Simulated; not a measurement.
# Y8Zr2H4, LDA: a self-consistent calculation at fixed positions

Program: an electronic-structure code (development build), plane waves with its own PAW datasets. The cell is a stack of two films. It was generated, and needn't be a real material.

## Input

Lengths are in Å, energies in eV and positions fractional. Keys for the starting density, mixing and convergence are left out.

```yaml
crystal:
  lattice:
    - [5.542331, 0.000458, -0.000354]
    - [-0.000297, -3.596622, -0.000735]
    - [-0.001188, 0.0038, 18.587792]
  atoms:
    - { symbol: "Y", position: [0.263589, 0.877112, 0.164607] }
    - { symbol: "Y", position: [0.199193, 0.423276, 0.355158] }
    - { symbol: "Y", position: [0.250611, 0.952365, 0.55814] }
    - { symbol: "Y", position: [0.220082, 0.444084, 0.760979] }
    - { symbol: "Y", position: [0.692088, 0.937051, 0.030129] }
    - { symbol: "Y", position: [0.741101, 0.448746, 0.233766] }
    - { symbol: "Y", position: [0.711289, 0.949337, 0.43661] }
    - { symbol: "Y", position: [0.725471, 0.473893, 0.623137] }
    - { symbol: Zr, position: [0.907308, 0.800433, 0.855357] }
    - { symbol: Zr, position: [0.433194, 0.296025, 0.939258] }
    - { symbol: H, position: [0.70617, 0.273098, 0.843841] }
    - { symbol: H, position: [0.179667, 0.828808, 0.929937] }
    - { symbol: H, position: [0.19104, 0.315729, 0.856479] }
    - { symbol: H, position: [0.691409, 0.906011, 0.931399] }
kpoints:
  mp_grid: { grid: [3, 5, 1], shift: [0.0, 0.0, 0.5] }
magnetization:
  spin_polarized: false
scf:
  occupations: { method: fermi_dirac, width: 0.0976 }
  lower_state_search: "off"
hamiltonian:
  pseudopotentials: { kind: paw }
  xc: lda
basis:
  ecutwfc: 420
```

## Result

- Free energy: -38178.4244 eV per cell, -2727.0303 eV per atom (its zero depends on the PAW datasets)
- Energy extrapolated to zero smearing: -38178.1249 eV per cell
- Valence electrons: 116
- k-points at the start of the run: 8
- Spin: not polarised

Electrons near each atom are the smooth valence density's integral over a sphere (radii in Å: Y 1.40, Zr 1.40, H 0.66). The spheres may overlap, only waves up to 11 Å⁻¹ are summed, and the values aren't ionic charges.

| Atom | Electrons |
|---|---|
| Y 1 | 8.81 |
| Y 2 | 8.79 |
| Y 3 | 8.82 |
| Y 4 | 9.00 |
| Y 5 | 9.12 |
| Y 6 | 8.82 |
| Y 7 | 8.79 |
| Y 8 | 8.81 |
| Zr 9 | 10.09 |
| Zr 10 | 10.11 |
| H 11 | 0.62 |
| H 12 | 0.62 |
| H 13 | 0.71 |
| H 14 | 0.76 |

Long-wave Fourier components of the smooth valence density, as its integral over the cell times exp(-iG·r), in electrons:

| h k l | d, Å | Re | Im |
|---|---|---|---|
| 0 0 1 | 18.588 | 4.75 | 3.55 |
| 0 0 2 | 9.294 | 2.97 | 8.63 |
| 0 0 3 | 6.196 | -5.21 | 12.6 |
| 1 0 0 | 5.542 | -4.01 | 1.11 |
| 1 0 -1 | 5.311 | -7.31 | -1.46 |
| 1 0 1 | 5.311 | -2.82 | 6.74 |
| 1 0 -2 | 4.760 | -13.5 | 2.25 |
| 1 0 2 | 4.760 | -12.3 | 14.1 |
| 0 0 4 | 4.647 | -6.61 | 3.30 |
| 1 0 -3 | 4.131 | -4.99 | 10.2 |
| 1 0 3 | 4.131 | -13.0 | 1.53 |
| 0 0 5 | 3.718 | 17.7 | 2.89 |
| 0 1 0 | 3.597 | -0.45 | 2.05 |
| 1 0 -4 | 3.561 | -2.07 | 13.1 |

This state isn't known to be the ground state.
